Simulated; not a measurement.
# Ge2Eu2P4, PBEsol: a self-consistent calculation at fixed positions

Program: an electronic-structure code (development build), plane waves with its own PAW datasets. The cell is a known structure type with other elements put in, then strained and with its atoms displaced. It was generated, and needn't be a real material.

## Input

Lengths are in Å, energies in eV and positions fractional. Keys for the starting density, mixing and convergence are left out.

```yaml
crystal:
  lattice:
    - [0.010341, 6.034623, -0.042924]
    - [6.012116, 0.010341, 0.001514]
    - [3.009808, 3.062746, -5.613497]
  atoms:
    - { symbol: Ge, position: [0.496708, 0.506979, 0.996786] }
    - { symbol: Ge, position: [0.266935, 0.747072, 0.488955] }
    - { symbol: Eu, position: [0.998365, 0.003781, 0.007995] }
    - { symbol: Eu, position: [0.766186, 0.243966, 0.499168] }
    - { symbol: P, position: [0.373027, 0.431428, 0.74052] }
    - { symbol: P, position: [0.580506, 0.108888, 0.267268] }
    - { symbol: P, position: [0.870963, 0.847891, 0.749662] }
    - { symbol: P, position: [0.175251, 0.622838, 0.249029] }
kpoints:
  mp_grid: { grid: [4, 4, 3], shift: [0.0, 0.0, 0.5] }
magnetization:
  spin_polarized: false
scf:
  occupations: { method: cold, width: 0.0388 }
  lower_state_search: "off"
hamiltonian:
  pseudopotentials: { kind: paw }
  xc: pbesol
basis:
  ecutwfc: 420
```

## Result

- Free energy: -28784.2661 eV per cell, -3598.0333 eV per atom (its zero depends on the PAW datasets)
- Energy extrapolated to zero smearing: -28784.2600 eV per cell
- Valence electrons: 82
- k-points at the start of the run: 26
- Spin: not polarised

Electrons near each atom are the smooth valence density's integral over a sphere (radii in Å: Ge 1.40, Eu 1.40, P 1.39). The spheres may overlap, only waves up to 11 Å⁻¹ are summed, and the values aren't ionic charges.

| Atom | Electrons |
|---|---|
| Ge 1 | 12.97 |
| Ge 2 | 13.10 |
| Eu 3 | 14.88 |
| Eu 4 | 14.92 |
| P 5 | 4.60 |
| P 6 | 4.62 |
| P 7 | 4.60 |
| P 8 | 4.66 |

Long-wave Fourier components of the smooth valence density, as its integral over the cell times exp(-iG·r), in electrons:

| h k l | d, Å | Re | Im |
|---|---|---|---|
| 0 0 1 | 5.592 | -0.63 | -1.35 |
| 1 0 1 | 5.343 | -0.31 | -1.12 |
| 0 1 0 | 5.297 | 0.91 | 0.35 |
| 0 1 1 | 5.294 | 0.65 | -0.14 |
| 1 0 0 | 5.279 | 0.10 | 0.04 |
| 1 1 1 | 4.266 | -0.05 | 0.29 |
| 1 -1 0 | 4.252 | 0.15 | 5.42 |
| 1 1 2 | 3.408 | 41.4 | -10.3 |
| 1 -1 1 | 3.402 | 41.6 | 7.79 |
| 1 1 0 | 3.376 | 41.7 | 6.98 |
| 1 -1 -1 | 3.368 | 41.4 | -11.1 |
| 1 0 2 | 3.192 | 1.96 | -0.65 |
| 0 1 -1 | 3.169 | 0.02 | 2.16 |
| 0 1 2 | 3.168 | -0.08 | -2.07 |

This state isn't known to be the ground state.
